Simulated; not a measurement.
# Bi4Pt6S4Rh, PBE: a self-consistent calculation at fixed positions

Program: an electronic-structure code (development build), plane waves with its own PAW datasets. The cell is a crystal's, with a point defect. It was generated, and needn't be a real material.

## Input

Lengths are in Å, energies in eV and positions fractional. Keys for the starting density, mixing and convergence are left out.

```yaml
crystal:
  lattice:
    - [-4.325864, 4.327683, 4.324224]
    - [4.323751, -4.308786, 4.303213]
    - [4.315974, 4.298896, -4.305327]
  atoms:
    - { symbol: Bi, position: [0.515476, 0.005065, 0.48081] }
    - { symbol: Bi, position: [0.023402, 0.010675, 0.002843] }
    - { symbol: Bi, position: [0.005666, 0.498138, 0.506046] }
    - { symbol: Bi, position: [0.489058, 0.496419, 0.986711] }
    - { symbol: Pt, position: [0.25935, 0.555611, 0.314552] }
    - { symbol: Pt, position: [0.754104, 0.968735, 0.214536] }
    - { symbol: Pt, position: [0.277436, 0.237607, 0.541895] }
    - { symbol: Pt, position: [0.223915, 0.747812, 0.964246] }
    - { symbol: Pt, position: [0.53733, 0.283163, 0.233861] }
    - { symbol: Pt, position: [0.977838, 0.218293, 0.743633] }
    - { symbol: S, position: [0.943373, 0.484445, 0.982121] }
    - { symbol: S, position: [0.019821, 0.948317, 0.50635] }
    - { symbol: S, position: [0.56565, 0.561313, 0.553571] }
    - { symbol: S, position: [0.4942, 0.004805, 0.949273] }
    - { symbol: Rh, position: [0.740765, 0.741703, 0.472199], spin: 1.0 }
kpoints:
  mp_grid: { grid: [3, 3, 3], shift: [0.5, 0.5, 0.0] }
magnetization:
  spin_polarized: true
scf:
  occupations: { method: methfessel_paxton, width: 0.1968 }
hamiltonian:
  pseudopotentials: { kind: paw }
  xc: pbe
basis:
  ecutwfc: 420
```

## Result

- Free energy: -134736.5802 eV per cell, -8982.4387 eV per atom (its zero depends on the PAW datasets)
- Energy extrapolated to zero smearing: -134736.5754 eV per cell
- Valence electrons: 209
- k-points at the start of the run: 14
- Spin: collinear, with every site's spin moment under 0.01 μB

Electrons near each atom are the smooth valence density's integral over a sphere (radii in Å: Bi 1.40, Pt 1.40, S 1.32, Rh 1.40). The spheres may overlap, only waves up to 11 Å⁻¹ are summed, and the values aren't ionic charges.

| Atom | Electrons |
|---|---|
| Bi 1 | 12.74 |
| Bi 2 | 12.70 |
| Bi 3 | 12.75 |
| Bi 4 | 12.76 |
| Pt 5 | 16.97 |
| Pt 6 | 16.92 |
| Pt 7 | 17.05 |
| Pt 8 | 17.03 |
| Pt 9 | 17.08 |
| Pt 10 | 17.06 |
| S 11 | 5.36 |
| S 12 | 6.04 |
| S 13 | 6.01 |
| S 14 | 5.50 |
| Rh 15 | 17.14 |

Long-wave Fourier components of the smooth valence density, as its integral over the cell times exp(-iG·r), in electrons:

| h k l | d, Å | Re | Im |
|---|---|---|---|
| 1 0 0 | 6.114 | -1.23 | -9.26 |
| 1 -1 0 | 6.112 | 13.8 | 21.5 |
| 1 0 -1 | 6.106 | -8.57 | -37.8 |
| 0 1 0 | 6.103 | 0.81 | -6.21 |
| 0 0 1 | 6.098 | -16.3 | -21.1 |
| 0 1 -1 | 6.087 | -2.90 | 7.15 |
| 1 -1 -1 | 4.320 | -9.65 | -5.32 |
| 1 1 -1 | 4.314 | 14.9 | 0.97 |
| 1 -1 1 | 4.313 | -10.7 | -2.67 |
| 2 -1 -1 | 3.531 | -11.8 | 15.3 |
| 2 -1 0 | 3.531 | -7.41 | 36.9 |
| 2 0 -1 | 3.530 | 21.8 | -24.0 |
| 1 1 0 | 3.526 | -0.83 | 22.2 |
| 1 -2 0 | 3.525 | 13.7 | 15.0 |

This state isn't known to be the ground state.
